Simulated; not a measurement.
# SnP, r2SCAN: a self-consistent calculation at fixed positions

Program: an electronic-structure code (development build), plane waves with its own PAW datasets. The cell is a known structure type with other elements put in, at an estimated volume. It was generated, and needn't be a real material.

## Input

Lengths are in Å, energies in eV and positions fractional. Keys for the starting density, mixing and convergence are left out.

```yaml
crystal:
  lattice:
    - [0.0, 2.924968, 2.924968]
    - [2.924968, 0.0, 2.924968]
    - [2.924968, 2.924968, 0.0]
  atoms:
    - { symbol: Sn, position: [0.0, 0.0, 0.0] }
    - { symbol: P, position: [0.25, 0.25, 0.25] }
kpoints:
  mp_grid: { grid: [5, 5, 5], shift: [0.0, 0.0, 0.0] }
magnetization:
  spin_polarized: false
scf:
  occupations: { method: fermi_dirac }
  lower_state_search: "off"
hamiltonian:
  pseudopotentials: { kind: paw }
  xc: r2scan
basis:
  ecutwfc: 500
```

## Result

- Free energy: -6797.1793 eV per cell, -3398.5897 eV per atom (its zero depends on the PAW datasets)
- Energy extrapolated to zero smearing: -6797.1409 eV per cell
- Valence electrons: 19
- k-points at the start of the run: 10
- Spin: not polarised

Electrons near each atom are the smooth valence density's integral over a sphere (radii in Å: Sn 1.40, P 1.39). The spheres may overlap, only waves up to 11 Å⁻¹ are summed, and the values aren't ionic charges.

| Atom | Electrons |
|---|---|
| Sn 1 | 12.36 |
| P 2 | 4.62 |

Long-wave Fourier components of the smooth valence density, as the integral over the cell of the density times exp(-iG·r), in electrons:

| h k l | d, Å | Re | Im |
|---|---|---|---|
| 0 0 1 | 3.377 | 8.91 | -2.25 |
| 0 1 0 | 3.377 | 8.91 | -2.25 |
| 1 0 0 | 3.377 | 8.91 | -2.25 |
| 1 1 1 | 3.377 | 8.91 | 2.25 |
| 0 1 1 | 2.925 | 6.30 | 0.00 |
| 1 0 1 | 2.925 | 6.30 | 0.00 |
| 1 1 0 | 2.925 | 6.30 | 0.00 |
| 0 1 -1 | 2.068 | 5.88 | 0.00 |
| 1 0 -1 | 2.068 | 5.88 | 0.00 |
| 1 1 2 | 2.068 | 5.88 | 0.00 |
| 1 2 1 | 2.068 | 5.88 | 0.00 |
| 1 -1 0 | 2.068 | 5.88 | 0.00 |
| 2 1 1 | 2.068 | 5.88 | 0.00 |
| 0 1 2 | 1.764 | 4.32 | -0.03 |

This state isn't known to be the ground state.
